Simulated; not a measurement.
# NaCoO2, a composed functional: a self-consistent calculation at fixed positions

Program: an electronic-structure code (development build), plane waves with its own PAW datasets. The cell is a known structure type with other elements put in, at an estimated volume. It was generated, and needn't be a real material.

## Input

Lengths are in Å, energies in eV and positions fractional. Keys for the starting density, mixing and convergence are left out.

```yaml
crystal:
  lattice:
    - [0.824077, -2.938623, 0.0]
    - [4.827489, 2.938623, 0.0]
    - [0.0, -1.584855, 2.608223]
  atoms:
    - { symbol: Na, position: [0.0, 0.0, 0.0] }
    - { symbol: Co, position: [0.5, 0.5, 0.5] }
    - { symbol: O, position: [0.222, 0.666, 0.222] }
    - { symbol: O, position: [0.778, 0.334, 0.778] }
kpoints:
  mp_grid: { grid: [7, 4, 7], shift: [0.0, 0.5, 0.0] }
magnetization:
  spin_polarized: false
scf:
  occupations: { method: fermi_dirac }
  lower_state_search: "off"
hamiltonian:
  pseudopotentials: { kind: paw }
  xc: { exchange: slater, correlation: lyp }
basis:
  ecutwfc: 420
```

## Result

- Free energy: -7586.6233 eV per cell, -1896.6558 eV per atom (its zero depends on the PAW datasets)
- Energy extrapolated to zero smearing: -7586.6132 eV per cell
- Valence electrons: 38
- k-points at the start of the run: 56
- Spin: not polarised

Electrons near each atom are the smooth valence density's integral over a sphere (radii in Å: Na 1.40, Co 1.39, O 0.95). The spheres may overlap, only waves up to 11 Å⁻¹ are summed, and the values aren't ionic charges.

| Atom | Electrons |
|---|---|
| Na 1 | 8.36 |
| Co 2 | 17.47 |
| O 3 | 5.58 |
| O 4 | 5.58 |

Long-wave Fourier components of the smooth valence density, as its integral over the cell times exp(-iG·r), in electrons:

| h k l | d, Å | Re | Im |
|---|---|---|---|
| 0 1 0 | 5.370 | -12.8 | 0.00 |
| 0 2 0 | 2.685 | 13.9 | 0.00 |
| 1 -1 1 | 2.608 | -3.94 | 0.00 |
| 0 0 1 | 2.608 | -3.94 | 0.00 |
| 1 0 0 | 2.608 | -3.94 | 0.00 |
| 1 -1 0 | 2.511 | 10.2 | 0.00 |
| 0 1 -1 | 2.511 | 10.2 | 0.00 |
| 1 0 1 | 2.511 | 10.2 | 0.00 |
| 0 1 1 | 2.210 | 21.2 | 0.00 |
| 1 1 0 | 2.210 | 21.2 | 0.00 |
| 1 -2 1 | 2.210 | 21.2 | 0.00 |
| 0 2 -1 | 2.043 | 0.31 | 0.00 |
| 1 1 1 | 2.043 | 0.31 | 0.00 |
| 1 -2 0 | 2.043 | 0.31 | 0.00 |

This state isn't known to be the ground state.
